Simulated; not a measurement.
# YTe, PBE: a self-consistent calculation at fixed positions

Program: an electronic-structure code (development build), plane waves with its own PAW datasets. The cell is a known structure type with other elements put in, at an estimated volume. It was generated, and needn't be a real material.

## Input

Lengths are in Å, energies in eV and positions fractional. Keys for the starting density, mixing and convergence are left out.

```yaml
crystal:
  lattice:
    - [0.0, 3.222443, 3.222443]
    - [3.222443, 0.0, 3.222443]
    - [3.222443, 3.222443, 0.0]
  atoms:
    - { symbol: "Y", position: [0.0, 0.0, 0.0] }
    - { symbol: Te, position: [0.5, 0.5, 0.5] }
kpoints:
  mp_grid: { grid: [5, 5, 5], shift: [0.0, 0.0, 0.0] }
magnetization:
  spin_polarized: false
scf:
  occupations: { method: gaussian, width: 0.204 }
  lower_state_search: "off"
hamiltonian:
  pseudopotentials: { kind: paw }
  xc: pbe
basis:
  ecutwfc: 420
```

## Result

- Free energy: -10831.1249 eV per cell, -5415.5624 eV per atom (its zero depends on the PAW datasets)
- Energy extrapolated to zero smearing: -10831.1093 eV per cell
- Valence electrons: 27
- k-points at the start of the run: 10
- Spin: not polarised

Electrons near each atom are the smooth valence density's integral over a sphere (radii in Å: Y 1.40, Te 1.40). The spheres may overlap, only waves up to 11 Å⁻¹ are summed, and the values aren't ionic charges.

| Atom | Electrons |
|---|---|
| Y 1 | 8.76 |
| Te 2 | 14.19 |

Long-wave Fourier components of the smooth valence density, as its integral over the cell times exp(-iG·r), in electrons:

| h k l | d, Å | Re | Im |
|---|---|---|---|
| 0 1 0 | 3.721 | -4.67 | 0.00 |
| 1 0 0 | 3.721 | -4.67 | 0.00 |
| 1 1 1 | 3.721 | -4.67 | 0.00 |
| 0 0 1 | 3.721 | -4.67 | 0.00 |
| 0 1 1 | 3.222 | 15.5 | 0.00 |
| 1 0 1 | 3.222 | 15.5 | 0.00 |
| 1 1 0 | 3.222 | 15.5 | 0.00 |
| 1 1 2 | 2.279 | 10.7 | 0.00 |
| 1 2 1 | 2.279 | 10.7 | 0.00 |
| 1 -1 0 | 2.279 | 10.7 | 0.00 |
| 2 1 1 | 2.279 | 10.7 | 0.00 |
| 0 1 -1 | 2.279 | 10.7 | 0.00 |
| 1 0 -1 | 2.279 | 10.7 | 0.00 |
| 0 1 2 | 1.943 | -2.99 | 0.00 |

This state isn't known to be the ground state.
